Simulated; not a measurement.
# Ni2HoSi2, PBE: a self-consistent calculation at fixed positions

Program: an electronic-structure code (development build), plane waves with its own PAW datasets. The cell is strained, with displaced atoms. It was generated, and needn't be a real material.

## Input

Lengths are in Å, energies in eV and positions fractional. Keys for the starting density, mixing and convergence are left out.

```yaml
crystal:
  lattice:
    - [-0.000108, 4.037283, -0.003789]
    - [4.032932, -0.000108, 0.00032]
    - [2.016025, 2.023171, -4.879103]
  atoms:
    - { symbol: Ni, position: [0.755636, 0.262764, 0.501144] }
    - { symbol: Ni, position: [0.238925, 0.771665, 0.494647] }
    - { symbol: Ho, position: [0.989746, 0.008955, 0.955126] }
    - { symbol: Si, position: [0.41157, 0.382909, 0.229854] }
    - { symbol: Si, position: [0.671435, 0.641286, 0.7581] }
kpoints:
  mp_grid: { grid: [5, 5, 4], shift: [0.5, 0.5, 0.0] }
magnetization:
  spin_polarized: false
scf:
  occupations: { method: fermi_dirac }
  lower_state_search: "off"
hamiltonian:
  pseudopotentials: { kind: paw }
  xc: pbe
basis:
  ecutwfc: 420
```

## Result

- Free energy: -24271.2238 eV per cell, -4854.2448 eV per atom (its zero depends on the PAW datasets)
- Energy extrapolated to zero smearing: -24270.8490 eV per cell
- Valence electrons: 65
- k-points at the start of the run: 51
- Spin: not polarised

Electrons near each atom are the smooth valence density's integral over a sphere (radii in Å: Ni 1.38, Ho 1.40, Si 1.40). The spheres may overlap, only waves up to 11 Å⁻¹ are summed, and the values aren't ionic charges.

| Atom | Electrons |
|---|---|
| Ni 1 | 17.73 |
| Ni 2 | 17.78 |
| Ho 3 | 18.99 |
| Si 4 | 3.60 |
| Si 5 | 3.81 |

Long-wave Fourier components of the smooth valence density, as the integral over the cell of the density times exp(-iG·r), in electrons:

| h k l | d, Å | Re | Im |
|---|---|---|---|
| 0 0 1 | 4.877 | -15.0 | 4.44 |
| 1 0 1 | 3.733 | 9.60 | 5.86 |
| 1 0 0 | 3.728 | 14.7 | 1.70 |
| 0 1 0 | 3.727 | 13.8 | -0.75 |
| 0 1 1 | 3.727 | 12.0 | 3.60 |
| 1 -1 0 | 2.853 | -11.5 | -2.13 |
| 1 1 1 | 2.853 | -12.2 | 5.23 |
| 1 0 2 | 2.535 | 12.5 | 6.97 |
| 0 1 -1 | 2.531 | 10.8 | -3.88 |
| 0 1 2 | 2.531 | 10.7 | 5.82 |
| 1 0 -1 | 2.530 | 11.5 | -2.81 |
| 1 -1 1 | 2.464 | 34.8 | 7.91 |
| 1 1 2 | 2.464 | 34.3 | 4.64 |
| 1 1 0 | 2.461 | 35.8 | -2.08 |

This state isn't known to be the ground state. Spin polarisation was switched off, and a magnetic state may lie much lower.
